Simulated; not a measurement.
# O6HSr2Co, LDA +U: a self-consistent calculation at fixed positions

Program: an electronic-structure code (development build), plane waves with its own PAW datasets. The cell is a known structure type with other elements put in, then strained and with its atoms displaced. It was generated, and needn't be a real material.

## Input

Lengths are in Å, energies in eV and positions fractional. Keys for the starting density, mixing and convergence are left out.

```yaml
crystal:
  lattice:
    - [0.015432, 5.536481, -0.001647]
    - [5.561545, 0.015432, 0.001214]
    - [2.787624, 2.777129, -3.959039]
  atoms:
    - { symbol: O, position: [0.206128, 0.283399, 0.017181] }
    - { symbol: O, position: [0.31432, 0.803616, 0.972328] }
    - { symbol: O, position: [0.767463, 0.745038, 0.984687] }
    - { symbol: O, position: [0.725275, 0.218363, 0.973247] }
    - { symbol: O, position: [0.256949, 0.244952, 0.471055] }
    - { symbol: O, position: [0.761084, 0.7614, 0.485885] }
    - { symbol: H, position: [0.539844, 0.493668, 0.989527] }
    - { symbol: Sr, position: [0.754643, 0.259298, 0.50897] }
    - { symbol: Sr, position: [0.227412, 0.724643, 0.534869] }
    - { symbol: Co, position: [0.975088, 0.995338, 0.99407], spin: 3.0 }
kpoints:
  mp_grid: { grid: [4, 4, 5], shift: [0.0, 0.0, 0.5] }
magnetization:
  spin_polarized: true
scf:
  occupations: { method: methfessel_paxton, width: 0.0104 }
hamiltonian:
  pseudopotentials: { kind: paw }
  xc: lda
  hubbard:
    projectors: all-electron-ortho-atomic
    sites:
      - { species: Co, l: d, u_eff: 6.13 }
      - { species: O, l: p, u_eff: 0.0 }
    v: [{ species: [Co, O], l: [d, p], v: 1.23, r_cut: 2.217 }]
basis:
  ecutwfc: 420
```

## Result

- Free energy: -15290.5590 eV per cell, -1529.0559 eV per atom (its zero depends on the PAW datasets)
- Energy extrapolated to zero smearing: -15290.5590 eV per cell
- Valence electrons: 74
- k-points at the start of the run: 42
- Spin: collinear
- Total spin moment of the cell: about 0.0 μB

Electrons near each atom are the smooth valence density's integral over a sphere (radii in Å: O 0.95, H 0.66, Sr 1.40, Co 1.39). The spheres may overlap, only waves up to 11 Å⁻¹ are summed, and the values aren't ionic charges. The spin moments are the program's own, from other spheres that don't overlap.

| Atom | Electrons | Spin moment, μB |
|---|---|---|
| O 1 | 5.38 | -0.63 |
| O 2 | 5.37 | -0.57 |
| O 3 | 5.49 | -0.10 |
| O 4 | 5.50 | -0.05 |
| O 5 | 5.39 | -0.50 |
| O 6 | 5.43 | -0.37 |
| H 7 | 0.30 | 0.06 |
| Sr 8 | 8.09 | 0.00 |
| Sr 9 | 8.03 | 0.01 |
| Co 10 | 17.18 | 2.11 |

Long-wave Fourier components of the smooth valence density, as its integral over the cell times exp(-iG·r), in electrons:

| h k l | d, Å | Re | Im |
|---|---|---|---|
| 0 1 0 | 4.552 | 14.4 | 0.21 |
| 0 1 1 | 4.550 | 13.5 | 1.24 |
| 1 0 1 | 4.538 | 10.9 | 2.80 |
| 1 0 0 | 4.536 | 14.0 | 3.07 |
| 0 0 1 | 3.959 | 12.3 | 2.53 |
| 1 1 1 | 3.935 | 10.5 | 3.89 |
| 1 -1 0 | 3.913 | 11.5 | 3.35 |
| 1 1 2 | 2.791 | 10.8 | 1.24 |
| 1 1 0 | 2.791 | 10.6 | 2.36 |
| 1 -1 1 | 2.784 | 11.8 | 0.30 |
| 1 -1 -1 | 2.782 | 11.6 | 6.80 |
| 0 2 1 | 2.781 | 13.7 | 2.85 |
| 2 0 1 | 2.768 | 13.1 | 3.17 |
| 0 1 -1 | 2.385 | 13.4 | -0.34 |

This state isn't known to be the ground state.
